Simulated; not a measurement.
# B2Os3Y, a composed functional: a self-consistent calculation at fixed positions

Program: an electronic-structure code (development build), plane waves with its own PAW datasets. The cell is a known structure type with other elements put in, then strained and with its atoms displaced. It was generated, and needn't be a real material.

## Input

Lengths are in Å, energies in eV and positions fractional. Keys for the starting density, mixing and convergence are left out.

```yaml
crystal:
  lattice:
    - [5.550636, -0.077049, 0.021304]
    - [-2.842044, 4.756101, 0.045337]
    - [0.011966, 0.036314, 3.037662]
  atoms:
    - { symbol: B, position: [0.305704, 0.646583, 0.923058] }
    - { symbol: B, position: [0.657452, 0.33195, 0.976252] }
    - { symbol: Os, position: [0.53629, 0.009276, 0.507338] }
    - { symbol: Os, position: [0.50647, 0.511976, 0.529611] }
    - { symbol: Os, position: [0.99965, 0.509188, 0.454135] }
    - { symbol: "Y", position: [0.02659, 0.992445, 0.020278] }
kpoints:
  mp_grid: { grid: [4, 4, 6], shift: [0.5, 0.5, 0.5] }
magnetization:
  spin_polarized: false
scf:
  occupations: { method: fermi_dirac }
  lower_state_search: "off"
hamiltonian:
  pseudopotentials: { kind: paw }
  xc:
    exchange: { pbe: { weight: 1.0, kappa: 0.471, mu: 0.2293 } }
    correlation: lda
basis:
  ecutwfc: 420
```

## Result

- Free energy: -38614.9725 eV per cell, -6435.8288 eV per atom (its zero depends on the PAW datasets)
- Energy extrapolated to zero smearing: -38614.9087 eV per cell
- Valence electrons: 65
- k-points at the start of the run: 48
- Spin: not polarised

Electrons near each atom are the smooth valence density's integral over a sphere (radii in Å: B 1.15, Os 1.40, Y 1.40). The spheres may overlap, only waves up to 11 Å⁻¹ are summed, and the values aren't ionic charges.

| Atom | Electrons |
|---|---|
| B 1 | 3.52 |
| B 2 | 3.41 |
| Os 3 | 15.26 |
| Os 4 | 15.28 |
| Os 5 | 15.36 |
| Y 6 | 9.06 |

Long-wave Fourier components of the smooth valence density, as its integral over the cell times exp(-iG·r), in electrons:

| h k l | d, Å | Re | Im |
|---|---|---|---|
| 1 -1 0 | 4.842 | -6.97 | 0.01 |
| 1 0 0 | 4.725 | -6.47 | 1.84 |
| 0 1 0 | 4.715 | -7.13 | 1.16 |
| 0 0 1 | 3.037 | -19.1 | -0.20 |
| 2 -1 0 | 2.774 | -2.27 | -5.06 |
| 1 -2 0 | 2.769 | -1.39 | -0.33 |
| 1 1 0 | 2.703 | -1.08 | 1.78 |
| 0 1 1 | 2.582 | 10.2 | -0.41 |
| 1 -1 -1 | 2.579 | 11.2 | -4.54 |
| 1 0 1 | 2.577 | 11.1 | -7.64 |
| 1 -1 1 | 2.567 | 9.78 | 0.15 |
| 1 0 -1 | 2.533 | 10.5 | 2.02 |
| 0 1 -1 | 2.526 | 10.3 | -0.63 |
| 2 -2 0 | 2.421 | 23.1 | -2.71 |

This state isn't known to be the ground state.
